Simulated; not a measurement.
# FeP6Ta2Na, PBE: a self-consistent calculation at fixed positions

Program: an electronic-structure code (development build), plane waves with its own PAW datasets. The cell is a known structure type with other elements put in, at an estimated volume. It was generated, and needn't be a real material.

## Input

Lengths are in Å, energies in eV and positions fractional. Keys for the starting density, mixing and convergence are left out.

```yaml
crystal:
  lattice:
    - [0.0, 4.099428, 4.099428]
    - [4.099428, 0.0, 4.099428]
    - [4.099428, 4.099428, 0.0]
  atoms:
    - { symbol: Fe, position: [0.0, 0.0, 0.0] }
    - { symbol: P, position: [0.7716, 0.2284, 0.2284] }
    - { symbol: P, position: [0.2284, 0.7716, 0.2284] }
    - { symbol: P, position: [0.2284, 0.7716, 0.7716] }
    - { symbol: P, position: [0.7716, 0.2284, 0.7716] }
    - { symbol: P, position: [0.2284, 0.2284, 0.7716] }
    - { symbol: P, position: [0.7716, 0.7716, 0.2284] }
    - { symbol: Ta, position: [0.25, 0.25, 0.25] }
    - { symbol: Ta, position: [0.75, 0.75, 0.75] }
    - { symbol: Na, position: [0.5, 0.5, 0.5] }
kpoints:
  mp_grid: { grid: [4, 4, 4], shift: [0.0, 0.0, 0.0] }
magnetization:
  spin_polarized: false
scf:
  occupations: { method: fermi_dirac }
  lower_state_search: "off"
hamiltonian:
  pseudopotentials: { kind: paw }
  xc: pbe
basis:
  ecutwfc: 420
```

## Result

- Free energy: -30350.2712 eV per cell, -3035.0271 eV per atom (its zero depends on the PAW datasets)
- Energy extrapolated to zero smearing: -30350.0993 eV per cell
- Valence electrons: 81
- k-points at the start of the run: 8
- Spin: not polarised

Electrons near each atom are the smooth valence density's integral over a sphere (radii in Å: Fe 1.40, P 1.39, Ta 1.40, Na 1.40). The spheres may overlap, only waves up to 11 Å⁻¹ are summed, and the values aren't ionic charges.

| Atom | Electrons |
|---|---|
| Fe 1 | 19.54 |
| P 2 | 5.45 |
| P 3 | 5.45 |
| P 4 | 5.45 |
| P 5 | 5.45 |
| P 6 | 5.45 |
| P 7 | 5.45 |
| Ta 8 | 10.93 |
| Ta 9 | 10.93 |
| Na 10 | 9.76 |

Long-wave Fourier components of the smooth valence density, as its integral over the cell times exp(-iG·r), in electrons:

| h k l | d, Å | Re | Im |
|---|---|---|---|
| 0 0 1 | 4.734 | 8.78 | 0.00 |
| 0 1 0 | 4.734 | 8.78 | 0.00 |
| 1 0 0 | 4.734 | 8.78 | 0.00 |
| 1 1 1 | 4.734 | 8.78 | 0.00 |
| 0 1 1 | 4.099 | 9.42 | 0.00 |
| 1 0 1 | 4.099 | 9.42 | 0.00 |
| 1 1 0 | 4.099 | 9.42 | 0.00 |
| 1 2 1 | 2.899 | 27.3 | 0.00 |
| 2 1 1 | 2.899 | 27.3 | 0.00 |
| 0 1 -1 | 2.899 | 27.3 | 0.00 |
| 1 0 -1 | 2.899 | 27.3 | 0.00 |
| 1 1 2 | 2.899 | 27.3 | 0.00 |
| 1 -1 0 | 2.899 | 27.3 | 0.00 |
| 0 1 2 | 2.472 | 4.11 | 0.00 |

This state isn't known to be the ground state.
